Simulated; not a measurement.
# Sr2Ga2H2Si2, r2SCAN0: a self-consistent calculation at fixed positions

Program: an electronic-structure code (development build), plane waves with its own PAW datasets. The cell is strained, with displaced atoms. It was generated, and needn't be a real material.

## Input

Lengths are in Å, energies in eV and positions fractional. Keys for the starting density, mixing and convergence are left out.

```yaml
crystal:
  lattice:
    - [2.244163, 3.564994, -4.92267]
    - [-2.116108, 3.458069, -0.023921]
    - [2.338869, 3.553688, 4.954117]
  atoms:
    - { symbol: Sr, position: [0.991605, 0.060666, 0.996222] }
    - { symbol: Sr, position: [0.49353, 0.028095, 0.486136] }
    - { symbol: Ga, position: [0.042169, 0.664116, 0.614406] }
    - { symbol: Ga, position: [0.530812, 0.626602, 0.09913] }
    - { symbol: H, position: [0.394764, 0.661397, 0.297822] }
    - { symbol: H, position: [0.880119, 0.650018, 0.780463] }
    - { symbol: Si, position: [0.431753, 0.334003, 0.910123] }
    - { symbol: Si, position: [0.920857, 0.317258, 0.365291] }
kpoints:
  mp_grid: { grid: [2, 3, 2], shift: [0, 0, 0] }
magnetization:
  spin_polarized: false
scf:
  occupations: { method: fermi_dirac, width: 0.0141 }
hamiltonian:
  pseudopotentials: { kind: paw }
  xc: r2scan0
basis:
  ecutwfc: 500
```

## Result

The hybrid ran on the mesh above. Its free energy and density were then corrected to a 3×5×3 mesh, by adding the change that an r2SCAN run showed between the two meshes.

- Free energy: -16000.3492 eV per cell, -2000.0437 eV per atom (its zero depends on the PAW datasets)
- Valence electrons: 56
- k-points at the start of the run: 8
- Spin: not polarised

Electrons near each atom are the smooth valence density's integral over a sphere (radii in Å: Sr 1.40, Ga 1.40, H 0.66, Si 1.40). The spheres may overlap, only waves up to 11 Å⁻¹ are summed, and the values aren't ionic charges.

| Atom | Electrons |
|---|---|
| Sr 1 | 8.04 |
| Sr 2 | 8.03 |
| Ga 3 | 12.19 |
| Ga 4 | 12.45 |
| H 5 | 0.71 |
| H 6 | 0.72 |
| Si 7 | 3.53 |
| Si 8 | 3.30 |

Long-wave Fourier components of the smooth valence density, as the integral over the cell of the density times exp(-iG·r), in electrons:

| h k l | d, Å | Re | Im |
|---|---|---|---|
| 0 0 1 | 6.078 | 1.16 | -0.28 |
| 1 0 0 | 5.993 | -0.31 | -0.47 |
| 1 0 -1 | 4.938 | -9.47 | -9.39 |
| 1 0 1 | 3.812 | -3.29 | 15.1 |
| 1 1 0 | 3.761 | 2.87 | 0.05 |
| 0 1 1 | 3.732 | -4.33 | -1.79 |
| 0 1 0 | 3.651 | -3.98 | 10.8 |
| 1 1 1 | 3.506 | 3.09 | -19.5 |
| 0 0 2 | 3.039 | 12.4 | -13.8 |
| 1 0 -2 | 3.038 | -1.49 | 0.90 |
| 2 0 -1 | 3.006 | -0.12 | 1.04 |
| 2 0 0 | 2.997 | 27.0 | -4.04 |
| 1 1 -1 | 2.960 | 26.1 | -7.72 |
| 1 -1 -1 | 2.912 | 11.3 | 17.3 |

This state isn't known to be the ground state.
